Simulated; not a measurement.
# Pt4As8, PBE with spin-orbit coupling: a self-consistent calculation at fixed positions

Program: an electronic-structure code (development build), plane waves with its own PAW datasets. The cell is a known structure type with other elements put in, at an estimated volume. It was generated, and needn't be a real material.

## Input

Lengths are in Å, energies in eV and positions fractional. Keys for the starting density, mixing and convergence are left out.

```yaml
crystal:
  lattice:
    - [6.039762, 0.0, 0.0]
    - [0.0, 6.039762, 0.0]
    - [0.0, 0.0, 6.039762]
  atoms:
    - { symbol: Pt, position: [0.0, 0.0, 0.0] }
    - { symbol: Pt, position: [0.5, 0.0, 0.5] }
    - { symbol: Pt, position: [0.5, 0.5, 0.0] }
    - { symbol: Pt, position: [0.0, 0.5, 0.5] }
    - { symbol: As, position: [0.38, 0.38, 0.38] }
    - { symbol: As, position: [0.12, 0.62, 0.88] }
    - { symbol: As, position: [0.88, 0.12, 0.62] }
    - { symbol: As, position: [0.62, 0.88, 0.12] }
    - { symbol: As, position: [0.62, 0.62, 0.62] }
    - { symbol: As, position: [0.88, 0.38, 0.12] }
    - { symbol: As, position: [0.12, 0.88, 0.38] }
    - { symbol: As, position: [0.38, 0.12, 0.88] }
kpoints:
  mp_grid: { grid: [3, 3, 3], shift: [0.0, 0.0, 0.0] }
magnetization:
  noncollinear: true
  spin_orbit: true
scf:
  occupations: { method: fermi_dirac }
hamiltonian:
  pseudopotentials: { kind: paw_fr }
  xc: pbe
basis:
  ecutwfc: 420
```

## Result

- Free energy: -89086.5840 eV per cell, -7423.8820 eV per atom (its zero depends on the PAW datasets)
- Energy extrapolated to zero smearing: -89086.5666 eV per cell
- Valence electrons: 192
- k-points at the start of the run: 4
- Spin: spinor wavefunctions, with every site's spin moment under 0.01 μB

Electrons near each atom are the smooth valence density's integral over a sphere (radii in Å: Pt 1.40, As 1.40). The spheres may overlap, only waves up to 11 Å⁻¹ are summed, and the values aren't ionic charges.

| Atom | Electrons |
|---|---|
| Pt 1 | 17.21 |
| Pt 2 | 17.21 |
| Pt 3 | 17.21 |
| Pt 4 | 17.21 |
| As 5 | 14.21 |
| As 6 | 14.21 |
| As 7 | 14.21 |
| As 8 | 14.21 |
| As 9 | 14.21 |
| As 10 | 14.21 |
| As 11 | 14.21 |
| As 12 | 14.21 |

Long-wave Fourier components of the smooth valence density, as its integral over the cell times exp(-iG·r), in electrons:

| h k l | d, Å | Re | Im |
|---|---|---|---|
| 1 1 1 | 3.487 | 15.0 | 0.00 |
| 1 1 -1 | 3.487 | 15.0 | 0.00 |
| 1 -1 1 | 3.487 | 15.0 | 0.00 |
| 1 -1 -1 | 3.487 | 15.0 | 0.00 |
| 0 0 2 | 3.020 | 48.7 | 0.00 |
| 0 2 0 | 3.020 | 48.7 | 0.00 |
| 2 0 0 | 3.020 | 48.7 | 0.00 |
| 0 2 1 | 2.701 | 50.8 | 0.00 |
| 0 2 -1 | 2.701 | -50.8 | 0.00 |
| 1 0 2 | 2.701 | 50.8 | 0.00 |
| 1 0 -2 | 2.701 | -50.8 | 0.00 |
| 2 1 0 | 2.701 | 50.8 | 0.00 |
| 2 -1 0 | 2.701 | -50.8 | 0.00 |
| 1 1 2 | 2.466 | -34.5 | 0.00 |

This state isn't known to be the ground state.
